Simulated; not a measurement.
# In2N2Sc6, PBE: a self-consistent calculation at fixed positions

Program: an electronic-structure code (development build), plane waves with its own PAW datasets. The cell is strained, with displaced atoms. It was generated, and needn't be a real material.

## Input

Lengths are in Å, energies in eV and positions fractional. Keys for the starting density, mixing and convergence are left out.

```yaml
crystal:
  lattice:
    - [4.480189, 0.156934, -4.541213]
    - [0.009596, 4.594876, -0.147338]
    - [4.444642, -0.137742, 4.505666]
  atoms:
    - { symbol: In, position: [0.000338, 0.99941, 0.003386] }
    - { symbol: In, position: [0.499125, 0.005956, 0.502306] }
    - { symbol: "N", position: [0.002936, 0.503595, 0.501228] }
    - { symbol: "N", position: [0.499246, 0.492833, 0.997676] }
    - { symbol: Sc, position: [0.244596, 0.503249, 0.24877] }
    - { symbol: Sc, position: [0.74924, 0.49745, 0.756477] }
    - { symbol: Sc, position: [0.242748, 0.504642, 0.751322] }
    - { symbol: Sc, position: [0.752148, 0.502801, 0.250288] }
    - { symbol: Sc, position: [0.999303, 0.986564, 0.499978] }
    - { symbol: Sc, position: [0.500112, 0.00117, 0.000952] }
kpoints:
  mp_grid: { grid: [3, 4, 3], shift: [0.0, 0.5, 0.0] }
magnetization:
  spin_polarized: false
scf:
  occupations: { method: fermi_dirac }
  lower_state_search: "off"
hamiltonian:
  pseudopotentials: { kind: paw }
  xc: pbe
basis:
  ecutwfc: 420
```

## Result

- Free energy: -24789.5131 eV per cell, -2478.9513 eV per atom (its zero depends on the PAW datasets)
- Energy extrapolated to zero smearing: -24789.4338 eV per cell
- Valence electrons: 102
- k-points at the start of the run: 18
- Spin: not polarised

Electrons near each atom are the smooth valence density's integral over a sphere (radii in Å: In 1.40, N 1.02, Sc 1.40). The spheres may overlap, only waves up to 11 Å⁻¹ are summed, and the values aren't ionic charges.

| Atom | Electrons |
|---|---|
| In 1 | 11.62 |
| In 2 | 11.60 |
| N 3 | 4.88 |
| N 4 | 4.86 |
| Sc 5 | 9.64 |
| Sc 6 | 9.63 |
| Sc 7 | 9.68 |
| Sc 8 | 9.65 |
| Sc 9 | 9.62 |
| Sc 10 | 9.60 |

Long-wave Fourier components of the smooth valence density, as its integral over the cell times exp(-iG·r), in electrons:

| h k l | d, Å | Re | Im |
|---|---|---|---|
| 1 0 0 | 6.373 | 0.84 | -0.13 |
| 0 0 1 | 6.324 | 0.52 | -0.04 |
| 0 1 0 | 4.588 | -5.12 | 0.65 |
| 1 0 -1 | 4.516 | -5.07 | 0.66 |
| 1 0 1 | 4.462 | -5.05 | -0.14 |
| 1 1 0 | 3.812 | -0.33 | 1.42 |
| 0 1 -1 | 3.791 | -0.58 | -0.41 |
| 1 -1 0 | 3.641 | -1.02 | -1.28 |
| 0 1 1 | 3.641 | -0.18 | -0.77 |
| 1 1 -1 | 3.328 | 10.4 | -1.05 |
| 1 1 1 | 3.205 | 10.0 | -0.81 |
| 1 -1 1 | 3.193 | 9.97 | 0.04 |
| 2 0 0 | 3.187 | 10.0 | -0.94 |
| 0 0 2 | 3.162 | 9.89 | -0.02 |

This state isn't known to be the ground state.
